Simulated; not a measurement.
# KCuF3, B3LYP5: a self-consistent calculation at fixed positions

Program: an electronic-structure code (development build), plane waves with its own PAW datasets. The cell is a known structure type with other elements put in, at an estimated volume. It was generated, and needn't be a real material.

## Input

Lengths are in Å, energies in eV and positions fractional. Keys for the starting density, mixing and convergence are left out.

```yaml
crystal:
  lattice:
    - [3.989219, 0.0, 0.0]
    - [0.0, 3.989219, 0.0]
    - [0.0, 0.0, 3.989219]
  atoms:
    - { symbol: K, position: [0.0, 0.0, 0.0], spin: 0.0 }
    - { symbol: Cu, position: [0.5, 0.5, 0.5], spin: 1.0 }
    - { symbol: F, position: [0.5, 0.5, 0.0], spin: 0.0 }
    - { symbol: F, position: [0.0, 0.5, 0.5], spin: 0.0 }
    - { symbol: F, position: [0.5, 0.0, 0.5], spin: 0.0 }
kpoints:
  mp_grid: { grid: [5, 5, 5], shift: [0, 0, 0] }
magnetization:
  spin_polarized: true
scf:
  occupations: { method: fermi_dirac }
hamiltonian:
  pseudopotentials: { kind: paw }
  xc: b3lyp5
basis:
  ecutwfc: 420
```

## Result

- Free energy: -10603.4630 eV per cell, -2120.6926 eV per atom (its zero depends on the PAW datasets)
- Energy extrapolated to zero smearing: -10603.4630 eV per cell
- Valence electrons: 49
- k-points at the start of the run: 10
- Spin: collinear
- Total spin moment of the cell: about 1.0 μB

Electrons near each atom are the smooth valence density's integral over a sphere (radii in Å: K 1.40, Cu 1.40, F 0.96). The spheres may overlap, only waves up to 11 Å⁻¹ are summed, and the values aren't ionic charges. The spin moments are the program's own, from other spheres that don't overlap.

| Atom | Electrons | Spin moment, μB |
|---|---|---|
| K 1 | 7.85 | 0.00 |
| Cu 2 | 18.71 | 0.85 |
| F 3 | 6.78 | 0.03 |
| F 4 | 6.76 | 0.09 |
| F 5 | 6.78 | 0.03 |

Long-wave Fourier components of the smooth valence density, as the integral over the cell of the density times exp(-iG·r), in electrons:

| h k l | d, Å | Re | Im |
|---|---|---|---|
| 0 0 1 | 3.989 | -15.8 | 0.00 |
| 0 1 0 | 3.989 | -15.8 | 0.00 |
| 1 0 0 | 3.989 | -15.9 | 0.00 |
| 0 1 1 | 2.821 | 13.3 | 0.00 |
| 0 1 -1 | 2.821 | 13.3 | 0.00 |
| 1 0 1 | 2.821 | 13.4 | 0.00 |
| 1 0 -1 | 2.821 | 13.4 | 0.00 |
| 1 1 0 | 2.821 | 13.4 | 0.00 |
| 1 -1 0 | 2.821 | 13.4 | 0.00 |
| 1 1 1 | 2.303 | 5.02 | 0.00 |
| 1 1 -1 | 2.303 | 5.02 | 0.00 |
| 1 -1 1 | 2.303 | 5.02 | 0.00 |
| 1 -1 -1 | 2.303 | 5.02 | 0.00 |
| 0 0 2 | 1.995 | 26.2 | 0.00 |

A later search on this cell and these settings reached a state 18 meV per atom lower, so the state above isn't the ground state.
